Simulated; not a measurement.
# Ir4Yb5Pb4, a composed functional: a self-consistent calculation at fixed positions

Program: an electronic-structure code (development build), plane waves with its own PAW datasets. The system is an isolated atom, molecule or cluster in a periodic box.

## Input

Lengths are in Å, energies in eV and positions fractional. Keys for the starting density, mixing and convergence are left out.

```yaml
crystal:
  lattice:
    - [17.745622, 0.0, 0.0]
    - [0.0, 18.29418, 0.0]
    - [0.0, 0.0, 17.782015]
  atoms:
    - { symbol: Ir, position: [0.49289349, 0.524184268, 0.467456797] }
    - { symbol: Yb, position: [0.602906517, 0.413372705, 0.555870441] }
    - { symbol: Pb, position: [0.591945022, 0.453028895, 0.366893896] }
    - { symbol: Yb, position: [0.48944445, 0.692166104, 0.448063082] }
    - { symbol: Pb, position: [0.643122244, 0.578632581, 0.480610962] }
    - { symbol: Yb, position: [0.50347273, 0.591932668, 0.634327202] }
    - { symbol: Ir, position: [0.491107318, 0.360710259, 0.683299754] }
    - { symbol: Yb, position: [0.31734975, 0.563890302, 0.468768347] }
    - { symbol: Ir, position: [0.68265025, 0.550934202, 0.640601993] }
    - { symbol: Pb, position: [0.451549396, 0.549324557, 0.316700246] }
    - { symbol: Pb, position: [0.40311477, 0.439716716, 0.58265233] }
    - { symbol: Ir, position: [0.565979834, 0.307833896, 0.41936422] }
    - { symbol: Yb, position: [0.412161291, 0.389218985, 0.38671421] }
kpoints:
  mp_grid: { grid: [1, 1, 1], shift: [0.0, 0.0, 0.0] }
magnetization:
  spin_polarized: false
scf:
  occupations: { method: gaussian, width: 0.0931 }
  lower_state_search: "off"
hamiltonian:
  pseudopotentials: { kind: paw }
  xc: { exchange: rpw86, correlation: lda }
basis:
  ecutwfc: 420
```

## Result

- Free energy: -166483.5135 eV per cell, -12806.4241 eV per atom (its zero depends on the PAW datasets)
- Energy extrapolated to zero smearing: -166483.4336 eV per cell
- Valence electrons: 244
- k-points at the start of the run: 1
- Spin: not polarised

Electrons near each atom are the smooth valence density's integral over a sphere (radii in Å: Ir 1.40, Yb 1.40, Pb 1.40). The spheres may overlap, only waves up to 11 Å⁻¹ are summed, and the values aren't ionic charges.

| Atom | Electrons |
|---|---|
| Ir 1 | 15.95 |
| Yb 2 | 21.93 |
| Pb 3 | 12.05 |
| Yb 4 | 22.00 |
| Pb 5 | 12.01 |
| Yb 6 | 21.96 |
| Ir 7 | 15.53 |
| Yb 8 | 21.99 |
| Ir 9 | 15.54 |
| Pb 10 | 12.03 |
| Pb 11 | 12.03 |
| Ir 12 | 15.60 |
| Yb 13 | 21.99 |

Long-wave Fourier components of the smooth valence density, as its integral over the cell times exp(-iG·r), in electrons:

| h k l | d, Å | Re | Im |
|---|---|---|---|
| 0 1 0 | 18.294 | -189 | -2.58 |
| 0 0 1 | 17.782 | -190 | -2.48 |
| 1 0 0 | 17.746 | -196 | 6.23 |
| 0 1 1 | 12.751 | 144 | -5.49 |
| 0 1 -1 | 12.751 | 147 | -1.21 |
| 1 1 0 | 12.738 | 152 | 2.32 |
| 1 -1 0 | 12.738 | 142 | -9.94 |
| 1 0 1 | 12.561 | 131 | 0.91 |
| 1 0 -1 | 12.561 | 169 | -7.93 |
| 1 1 1 | 10.355 | -101 | -5.04 |
| 1 1 -1 | 10.355 | -135 | 7.23 |
| 1 -1 1 | 10.355 | -86.6 | 6.46 |
| 1 -1 -1 | 10.355 | -123 | -4.05 |
| 0 2 0 | 9.147 | 73.8 | 0.04 |

This state isn't known to be the ground state.
